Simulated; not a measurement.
# Se4Na4K4, PBE: a self-consistent calculation at fixed positions

Program: an electronic-structure code (development build), plane waves with its own PAW datasets. The cell is strained, with displaced atoms. It was generated, and needn't be a real material.

## Input

Lengths are in Å, energies in eV and positions fractional. Keys for the starting density, mixing and convergence are left out.

```yaml
crystal:
  lattice:
    - [8.055647, -0.011524, 0.043341]
    - [-0.006885, 4.773146, 0.026679]
    - [0.046502, 0.047914, 8.57035]
  atoms:
    - { symbol: Se, position: [0.214739, 0.292749, 0.382391] }
    - { symbol: Se, position: [0.248979, 0.754254, 0.949217] }
    - { symbol: Se, position: [0.768454, 0.270878, 0.068057] }
    - { symbol: Se, position: [0.786198, 0.683184, 0.58421] }
    - { symbol: Na, position: [0.342576, 0.26016, 0.067083] }
    - { symbol: Na, position: [0.145384, 0.679843, 0.560051] }
    - { symbol: Na, position: [0.858722, 0.221885, 0.409167] }
    - { symbol: Na, position: [0.643836, 0.786844, 0.909295] }
    - { symbol: K, position: [0.465521, 0.2324, 0.682843] }
    - { symbol: K, position: [0.01238, 0.748598, 0.194633] }
    - { symbol: K, position: [0.978197, 0.214066, 0.845869] }
    - { symbol: K, position: [0.480383, 0.773233, 0.291152] }
kpoints:
  mp_grid: { grid: [3, 4, 2], shift: [0.5, 0.5, 0.0] }
magnetization:
  spin_polarized: false
scf:
  occupations: { method: fermi_dirac }
  lower_state_search: "off"
hamiltonian:
  pseudopotentials: { kind: paw }
  xc: pbe
basis:
  ecutwfc: 420
```

## Result

- Free energy: -33984.2951 eV per cell, -2832.0246 eV per atom (its zero depends on the PAW datasets)
- Energy extrapolated to zero smearing: -33984.2951 eV per cell
- Valence electrons: 136
- k-points at the start of the run: 12
- Spin: not polarised

Electrons near each atom are the smooth valence density's integral over a sphere (radii in Å: Se 1.40, Na 1.40, K 1.40). The spheres may overlap, only waves up to 11 Å⁻¹ are summed, and the values aren't ionic charges.

| Atom | Electrons |
|---|---|
| Se 1 | 15.10 |
| Se 2 | 15.08 |
| Se 3 | 15.09 |
| Se 4 | 15.00 |
| Na 5 | 8.38 |
| Na 6 | 8.38 |
| Na 7 | 8.32 |
| Na 8 | 8.27 |
| K 9 | 7.83 |
| K 10 | 7.93 |
| K 11 | 7.98 |
| K 12 | 7.84 |

Long-wave Fourier components of the smooth valence density, as the integral over the cell of the density times exp(-iG·r), in electrons:

| h k l | d, Å | Re | Im |
|---|---|---|---|
| 0 0 1 | 8.570 | 5.81 | -5.93 |
| 1 0 0 | 8.055 | 9.51 | -2.84 |
| 1 0 1 | 5.901 | -16.6 | -4.65 |
| 1 0 -1 | 5.838 | -1.73 | 2.01 |
| 0 1 0 | 4.773 | -8.20 | -1.28 |
| 0 0 2 | 4.285 | 26.6 | 2.73 |
| 0 1 1 | 4.190 | -5.33 | -0.77 |
| 0 1 -1 | 4.150 | 23.5 | -2.18 |
| 1 -1 0 | 4.112 | -6.16 | 3.60 |
| 1 1 0 | 4.101 | -2.38 | -0.97 |
| 2 0 0 | 4.028 | -32.9 | 7.52 |
| 1 0 2 | 3.800 | 25.1 | 3.47 |
| 1 0 -2 | 3.766 | -13.9 | -1.37 |
| 1 1 1 | 3.721 | 24.6 | -7.44 |

This state isn't known to be the ground state.
